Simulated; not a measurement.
# SbTl2Br6, a composed functional: a self-consistent calculation at fixed positions

Program: an electronic-structure code (development build), plane waves with its own PAW datasets. The cell is a known structure type with other elements put in, then strained and with its atoms displaced. It was generated, and needn't be a real material.

## Input

Lengths are in Å, energies in eV and positions fractional. Keys for the starting density, mixing and convergence are left out.

```yaml
crystal:
  lattice:
    - [0.046103, 5.022782, 5.184434]
    - [5.062823, -0.000634, 5.231171]
    - [4.983438, 4.990133, 0.078751]
  atoms:
    - { symbol: Sb, position: [0.981072, 0.026907, 0.018299] }
    - { symbol: Tl, position: [0.265953, 0.254667, 0.237935] }
    - { symbol: Tl, position: [0.746335, 0.759898, 0.749766] }
    - { symbol: Br, position: [0.783983, 0.247196, 0.232069] }
    - { symbol: Br, position: [0.251971, 0.757303, 0.260974] }
    - { symbol: Br, position: [0.236842, 0.758697, 0.740795] }
    - { symbol: Br, position: [0.759051, 0.219566, 0.768825] }
    - { symbol: Br, position: [0.244192, 0.26874, 0.74013] }
    - { symbol: Br, position: [0.770802, 0.766468, 0.231882] }
kpoints:
  mp_grid: { grid: [3, 3, 3], shift: [0.0, 0.5, 0.0] }
magnetization:
  spin_polarized: false
scf:
  occupations: { method: fermi_dirac }
  lower_state_search: "off"
hamiltonian:
  pseudopotentials: { kind: paw }
  xc: { exchange: r2scan, correlation: pbesol }
basis:
  ecutwfc: 500
```

## Result

- Free energy: -46253.3297 eV per cell, -5139.2589 eV per atom (its zero depends on the PAW datasets)
- Energy extrapolated to zero smearing: -46253.2922 eV per cell
- Valence electrons: 83
- k-points at the start of the run: 14
- Spin: not polarised

Electrons near each atom are the smooth valence density's integral over a sphere (radii in Å: Sb 1.40, Tl 1.40, Br 1.40). The spheres may overlap, only waves up to 11 Å⁻¹ are summed, and the values aren't ionic charges.

| Atom | Electrons |
|---|---|
| Sb 1 | 13.52 |
| Tl 2 | 11.10 |
| Tl 3 | 11.10 |
| Br 4 | 6.43 |
| Br 5 | 6.17 |
| Br 6 | 6.14 |
| Br 7 | 6.27 |
| Br 8 | 6.16 |
| Br 9 | 6.23 |

Long-wave Fourier components of the smooth valence density, as its integral over the cell times exp(-iG·r), in electrons:

| h k l | d, Å | Re | Im |
|---|---|---|---|
| 0 1 0 | 5.887 | 14.4 | -1.83 |
| 1 1 1 | 5.885 | 11.4 | -1.95 |
| 1 0 0 | 5.816 | 13.9 | 1.10 |
| 0 0 1 | 5.766 | 14.0 | -1.20 |
| 1 1 0 | 5.167 | 2.27 | 2.26 |
| 1 0 1 | 5.007 | 2.12 | 1.97 |
| 0 1 1 | 4.999 | 1.70 | -4.31 |
| 1 2 1 | 3.638 | 18.0 | -3.17 |
| 2 1 1 | 3.607 | 18.4 | -0.73 |
| 0 1 -1 | 3.584 | 18.8 | -2.42 |
| 1 -1 0 | 3.550 | 18.3 | 4.52 |
| 1 0 -1 | 3.549 | 18.4 | 3.59 |
| 1 1 2 | 3.526 | 18.1 | -2.27 |
| 2 2 1 | 3.122 | 5.10 | -1.53 |

This state isn't known to be the ground state.
